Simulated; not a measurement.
# Mg2Ti2O6, PBE: a self-consistent calculation at fixed positions

Program: an electronic-structure code (development build), plane waves with its own PAW datasets. The cell is disordered. It was generated, and needn't be a real material.

## Input

Lengths are in Å, energies in eV and positions fractional. Keys for the starting density, mixing and convergence are left out.

```yaml
crystal:
  lattice:
    - [4.60239, -0.612641, 0.752437]
    - [-0.664268, 5.121475, -0.251677]
    - [-0.133245, -0.056143, 5.030309]
  atoms:
    - { symbol: Mg, position: [0.442381, 0.816794, 0.48364] }
    - { symbol: Mg, position: [0.125682, 0.582217, 0.08865] }
    - { symbol: Ti, position: [0.010556, 0.063274, 0.240846] }
    - { symbol: Ti, position: [0.547711, 0.393481, 0.74589] }
    - { symbol: O, position: [0.679322, 0.658957, 0.125033] }
    - { symbol: O, position: [0.141309, 0.048451, 0.668615] }
    - { symbol: O, position: [0.567009, 0.007305, 0.049001] }
    - { symbol: O, position: [0.425624, 0.411056, 0.311942] }
    - { symbol: O, position: [0.78438, 0.056434, 0.721941] }
    - { symbol: O, position: [0.997628, 0.714416, 0.727211] }
kpoints:
  mp_grid: { grid: [4, 4, 4], shift: [0.0, 0.5, 0.0] }
magnetization:
  spin_polarized: false
scf:
  occupations: { method: fermi_dirac }
  lower_state_search: "off"
hamiltonian:
  pseudopotentials: { kind: paw }
  xc: pbe
basis:
  ecutwfc: 420
```

## Result

- Free energy: -12240.2809 eV per cell, -1224.0281 eV per atom (its zero depends on the PAW datasets)
- Energy extrapolated to zero smearing: -12240.1505 eV per cell
- Valence electrons: 80
- k-points at the start of the run: 32
- Spin: not polarised

Electrons near each atom are the smooth valence density's integral over a sphere (radii in Å: Mg 1.40, Ti 1.40, O 0.95). The spheres may overlap, only waves up to 11 Å⁻¹ are summed, and the values aren't ionic charges.

| Atom | Electrons |
|---|---|
| Mg 1 | 9.29 |
| Mg 2 | 9.19 |
| Ti 3 | 10.64 |
| Ti 4 | 10.61 |
| O 5 | 5.55 |
| O 6 | 5.55 |
| O 7 | 5.46 |
| O 8 | 5.53 |
| O 9 | 5.50 |
| O 10 | 5.54 |

Long-wave Fourier components of the smooth valence density, as the integral over the cell of the density times exp(-iG·r), in electrons:

| h k l | d, Å | Re | Im |
|---|---|---|---|
| 0 1 0 | 4.988 | 4.19 | 5.39 |
| 0 0 1 | 4.985 | 1.70 | -0.53 |
| 1 0 0 | 4.503 | -3.54 | -1.06 |
| 1 -1 0 | 3.876 | 7.39 | 1.39 |
| 1 0 1 | 3.571 | 0.01 | 2.05 |
| 0 1 -1 | 3.565 | -9.92 | -0.47 |
| 0 1 1 | 3.488 | -3.40 | 0.93 |
| 1 -1 1 | 3.263 | 7.55 | -3.86 |
| 1 0 -1 | 3.151 | 11.1 | 6.84 |
| 1 1 0 | 2.982 | 9.53 | 5.14 |
| 1 -1 -1 | 2.890 | -15.8 | 2.06 |
| 1 1 1 | 2.642 | -12.8 | 14.7 |
| 0 2 0 | 2.494 | 10.8 | -5.75 |
| 0 0 2 | 2.492 | -11.9 | -14.5 |

This state isn't known to be the ground state.
